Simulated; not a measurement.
# Al2Te4Cd, r2SCAN: a self-consistent calculation at fixed positions

Program: an electronic-structure code (development build), plane waves with its own PAW datasets. The cell is a known structure type with other elements put in, at an estimated volume. It was generated, and needn't be a real material.

## Input

Lengths are in Å, energies in eV and positions fractional. Keys for the starting density, mixing and convergence are left out.

```yaml
crystal:
  lattice:
    - [0.0, 5.915837, 0.0]
    - [5.915837, 0.0, 0.0]
    - [2.957918, 2.957918, -5.966088]
  atoms:
    - { symbol: Al, position: [0.75, 0.25, 0.5] }
    - { symbol: Te, position: [0.375, 0.375, 0.75] }
    - { symbol: Te, position: [0.625, 0.125, 0.25] }
    - { symbol: Te, position: [0.875, 0.875, 0.75] }
    - { symbol: Te, position: [0.125, 0.625, 0.25] }
    - { symbol: Cd, position: [0.0, 0.0, 0.0] }
    - { symbol: Al, position: [0.5, 0.5, 0.0] }
kpoints:
  mp_grid: { grid: [4, 4, 3], shift: [0.0, 0.0, 0.0] }
magnetization:
  spin_polarized: false
scf:
  occupations: { method: tetrahedron }
  lower_state_search: "off"
hamiltonian:
  pseudopotentials: { kind: paw }
  xc: r2scan
basis:
  ecutwfc: 500
```

## Result

- Free energy: -37331.1262 eV per cell, -5333.0180 eV per atom (its zero depends on the PAW datasets)
- Valence electrons: 90
- k-points at the start of the run: 26
- Spin: not polarised

Electrons near each atom are the smooth valence density's integral over a sphere (radii in Å: Al 1.40, Te 1.40, Cd 1.40). The spheres may overlap, only waves up to 11 Å⁻¹ are summed, and the values aren't ionic charges.

| Atom | Electrons |
|---|---|
| Al 1 | 2.18 |
| Te 2 | 14.32 |
| Te 3 | 14.32 |
| Te 4 | 14.32 |
| Te 5 | 14.32 |
| Cd 6 | 19.11 |
| Al 7 | 2.18 |

Long-wave Fourier components of the smooth valence density, as its integral over the cell times exp(-iG·r), in electrons:

| h k l | d, Å | Re | Im |
|---|---|---|---|
| 0 0 1 | 5.966 | 17.7 | 0.00 |
| 0 1 0 | 5.300 | 15.6 | -1.61 |
| 0 1 1 | 5.300 | 15.6 | 1.61 |
| 1 0 0 | 5.300 | 15.6 | 1.61 |
| 1 0 1 | 5.300 | 15.6 | -1.61 |
| 1 1 1 | 4.183 | 15.8 | 0.00 |
| 1 -1 0 | 4.183 | 15.8 | 0.00 |
| 1 1 2 | 3.425 | 16.1 | -42.0 |
| 1 1 0 | 3.425 | 16.1 | 42.0 |
| 1 -1 1 | 3.425 | 16.1 | 42.0 |
| 1 -1 -1 | 3.425 | 16.1 | -42.0 |
| 0 1 2 | 3.301 | 13.7 | -0.51 |
| 0 1 -1 | 3.301 | 13.7 | 0.51 |
| 1 0 2 | 3.301 | 13.7 | 0.51 |

This state isn't known to be the ground state.
